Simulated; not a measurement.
# KMn2Os2, a composed functional: a self-consistent calculation at fixed positions

Program: an electronic-structure code (development build), plane waves with its own PAW datasets. The cell is a known structure type with other elements put in, at an estimated volume. It was generated, and needn't be a real material.

## Input

Lengths are in Å, energies in eV and positions fractional. Keys for the starting density, mixing and convergence are left out.

```yaml
crystal:
  lattice:
    - [0.0, 3.952006, 0.0]
    - [3.952006, 0.0, 0.0]
    - [1.976003, 1.976003, -6.854291]
  atoms:
    - { symbol: K, position: [0.0, 0.0, 0.0] }
    - { symbol: Mn, position: [0.75, 0.25, 0.5] }
    - { symbol: Mn, position: [0.25, 0.75, 0.5] }
    - { symbol: Os, position: [0.3362, 0.3362, 0.3276] }
    - { symbol: Os, position: [0.6638, 0.6638, 0.6724] }
kpoints:
  mp_grid: { grid: [3, 3, 2], shift: [0, 0, 0] }
magnetization:
  spin_polarized: false
scf:
  occupations: { method: fermi_dirac }
hamiltonian:
  pseudopotentials: { kind: paw }
  xc: { exchange: pbesol, correlation: pbesol, exx: { coeff: 0.187 } }
basis:
  ecutwfc: 420
```

## Result

The hybrid ran on the mesh above. Its free energy and density were then corrected to a 5×5×3 mesh, by adding the change that a PBEsol run showed between the two meshes.

- Free energy: -31817.4044 eV per cell, -6363.4809 eV per atom (its zero depends on the PAW datasets)
- Valence electrons: 71
- k-points at the start of the run: 8
- Spin: not polarised

Electrons near each atom are the smooth valence density's integral over a sphere (radii in Å: K 1.40, Mn 1.40, Os 1.40). The spheres may overlap, only waves up to 11 Å⁻¹ are summed, and the values aren't ionic charges.

| Atom | Electrons |
|---|---|
| K 1 | 7.85 |
| Mn 2 | 15.42 |
| Mn 3 | 15.42 |
| Os 4 | 15.03 |
| Os 5 | 15.03 |

Long-wave Fourier components of the smooth valence density, as its integral over the cell times exp(-iG·r), in electrons:

| h k l | d, Å | Re | Im |
|---|---|---|---|
| 0 0 1 | 6.854 | -33.3 | 0.00 |
| 0 1 0 | 3.797 | -5.27 | 0.00 |
| 0 1 1 | 3.797 | -5.28 | 0.00 |
| 1 0 0 | 3.797 | -5.27 | 0.00 |
| 1 0 1 | 3.797 | -5.28 | 0.00 |
| 0 0 2 | 3.427 | 16.6 | 0.00 |
| 0 1 2 | 2.989 | 22.9 | 0.00 |
| 0 1 -1 | 2.989 | 22.9 | 0.00 |
| 1 0 2 | 2.989 | 22.9 | 0.00 |
| 1 0 -1 | 2.989 | 22.9 | 0.00 |
| 1 1 1 | 2.795 | 1.61 | 0.00 |
| 1 -1 0 | 2.795 | 1.68 | 0.00 |
| 1 1 0 | 2.588 | 15.8 | 0.00 |
| 1 1 2 | 2.588 | 15.8 | 0.00 |

This state isn't known to be the ground state.
